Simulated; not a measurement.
# Se6RuBa2Lu, PBEsol: a self-consistent calculation at fixed positions

Program: an electronic-structure code (development build), plane waves with its own PAW datasets. The cell is a known structure type with other elements put in, at an estimated volume. It was generated, and needn't be a real material.

## Input

Lengths are in Å, energies in eV and positions fractional. Keys for the starting density, mixing and convergence are left out.

```yaml
crystal:
  lattice:
    - [0.0, 4.915923, 4.915923]
    - [4.915923, 0.0, 4.915923]
    - [4.915923, 4.915923, 0.0]
  atoms:
    - { symbol: Se, position: [0.7656, 0.2344, 0.2344] }
    - { symbol: Se, position: [0.2344, 0.7656, 0.2344] }
    - { symbol: Se, position: [0.2344, 0.7656, 0.7656] }
    - { symbol: Se, position: [0.7656, 0.2344, 0.7656] }
    - { symbol: Se, position: [0.2344, 0.2344, 0.7656] }
    - { symbol: Se, position: [0.7656, 0.7656, 0.2344] }
    - { symbol: Ru, position: [0.0, 0.0, 0.0] }
    - { symbol: Ba, position: [0.25, 0.25, 0.25] }
    - { symbol: Ba, position: [0.75, 0.75, 0.75] }
    - { symbol: Lu, position: [0.5, 0.5, 0.5] }
kpoints:
  mp_grid: { grid: [3, 3, 3], shift: [0.0, 0.0, 0.0] }
magnetization:
  spin_polarized: false
scf:
  occupations: { method: gaussian, width: 0.0351 }
  lower_state_search: "off"
hamiltonian:
  pseudopotentials: { kind: paw }
  xc: pbesol
basis:
  ecutwfc: 420
```

## Result

- Free energy: -64709.1034 eV per cell, -6470.9103 eV per atom (its zero depends on the PAW datasets)
- Energy extrapolated to zero smearing: -64709.0959 eV per cell
- Valence electrons: 157
- k-points at the start of the run: 4
- Spin: not polarised

Electrons near each atom are the smooth valence density's integral over a sphere (radii in Å: Se 1.40, Ru 1.40, Ba 1.40, Lu 1.40). The spheres may overlap, only waves up to 11 Å⁻¹ are summed, and the values aren't ionic charges.

| Atom | Electrons |
|---|---|
| Se 1 | 15.28 |
| Se 2 | 15.28 |
| Se 3 | 15.28 |
| Se 4 | 15.28 |
| Se 5 | 15.28 |
| Se 6 | 15.28 |
| Ru 7 | 15.91 |
| Ba 8 | 7.29 |
| Ba 9 | 7.29 |
| Lu 10 | 23.22 |

Long-wave Fourier components of the smooth valence density, as its integral over the cell times exp(-iG·r), in electrons:

| h k l | d, Å | Re | Im |
|---|---|---|---|
| 0 0 1 | 5.676 | -0.06 | 0.00 |
| 0 1 0 | 5.676 | -0.06 | 0.00 |
| 1 0 0 | 5.676 | -0.06 | 0.00 |
| 1 1 1 | 5.676 | -0.06 | 0.00 |
| 0 1 1 | 4.916 | 49.4 | 0.00 |
| 1 0 1 | 4.916 | 49.4 | 0.00 |
| 1 1 0 | 4.916 | 49.4 | 0.00 |
| 0 1 -1 | 3.476 | 15.0 | 0.00 |
| 1 0 -1 | 3.476 | 15.0 | 0.00 |
| 1 1 2 | 3.476 | 15.0 | 0.00 |
| 1 2 1 | 3.476 | 15.0 | 0.00 |
| 1 -1 0 | 3.476 | 15.0 | 0.00 |
| 2 1 1 | 3.476 | 15.0 | 0.00 |
| 0 1 2 | 2.964 | -9.49 | 0.00 |

This state isn't known to be the ground state.
